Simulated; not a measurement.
# ReSbDy, revPBE: a self-consistent calculation at fixed positions

Program: an electronic-structure code (development build), plane waves with its own PAW datasets. The cell is a known structure type with other elements put in, then strained and with its atoms displaced. It was generated, and needn't be a real material.

## Input

Lengths are in Å, energies in eV and positions fractional. Keys for the starting density, mixing and convergence are left out.

```yaml
crystal:
  lattice:
    - [0.027388, 3.276873, 3.244296]
    - [3.257376, 0.005415, 3.266268]
    - [3.244198, 3.285668, 0.018593]
  atoms:
    - { symbol: Re, position: [0.254032, 0.22589, 0.249958], spin: 2, spin_axis: [0.53305, -0.84604, 0.00781] }
    - { symbol: Sb, position: [0.010425, 0.000202, 0.999879] }
    - { symbol: Dy, position: [0.491055, 0.487461, 0.527628], spin: 5, spin_axis: [-0.4361, 0.81969, -0.37137] }
kpoints:
  mp_grid: { grid: [5, 5, 5], shift: [0.0, 0.0, 0.5] }
magnetization:
  noncollinear: true
  spin_orbit: false
scf:
  occupations: { method: gaussian, width: 0.0781 }
hamiltonian:
  pseudopotentials: { kind: paw }
  xc: revpbe
basis:
  ecutwfc: 420
```

## Result

- Free energy: -27980.5249 eV per cell, -9326.8416 eV per atom (its zero depends on the PAW datasets)
- Energy extrapolated to zero smearing: -27980.5139 eV per cell
- Valence electrons: 50
- k-points at the start of the run: 63
- Spin: spinor wavefunctions
- Total spin moment of the cell: about (-2.2, 4.2, -2.0) μB

Electrons near each atom are the smooth valence density's integral over a sphere (radii in Å: Re 1.40, Sb 1.40, Dy 1.40). The spheres may overlap, only waves up to 11 Å⁻¹ are summed, and the values aren't ionic charges. The spin moments are the program's own, under a smooth weight round each atom that overlaps its neighbours', so an atom can show some of a neighbour's spin and they needn't add up to the total.

| Atom | Electrons | Spin moment (x, y, z), μB |
|---|---|---|
| Re 1 | 13.82 | -0.10, 0.19, -0.09 |
| Sb 2 | 13.25 | 0.00, 0.00, 0.00 |
| Dy 3 | 18.04 | -2.00, 3.80, -1.80 |

Long-wave Fourier components of the smooth valence density, as its integral over the cell times exp(-iG·r), in electrons:

| h k l | d, Å | Re | Im |
|---|---|---|---|
| 1 1 1 | 3.777 | -5.38 | 10.0 |
| 0 1 0 | 3.769 | -2.46 | -11.2 |
| 0 0 1 | 3.748 | -3.81 | -7.63 |
| 1 0 0 | 3.735 | -4.30 | -11.6 |
| 1 0 1 | 3.279 | 13.7 | -1.96 |
| 1 1 0 | 3.246 | 13.7 | 0.02 |
| 0 1 1 | 3.237 | 13.7 | -2.63 |
| 1 1 2 | 2.308 | 22.5 | -1.83 |
| 0 1 -1 | 2.308 | 22.3 | 3.37 |
| 1 2 1 | 2.306 | 22.5 | 1.54 |
| 2 1 1 | 2.305 | 22.6 | -0.13 |
| 1 -1 0 | 2.298 | 22.6 | -1.68 |
| 1 0 -1 | 2.278 | 22.1 | 1.67 |
| 2 1 2 | 1.977 | -2.20 | -3.81 |

This state isn't known to be the ground state. An open f shell has many self-consistent states, and a run often ends in a higher one.
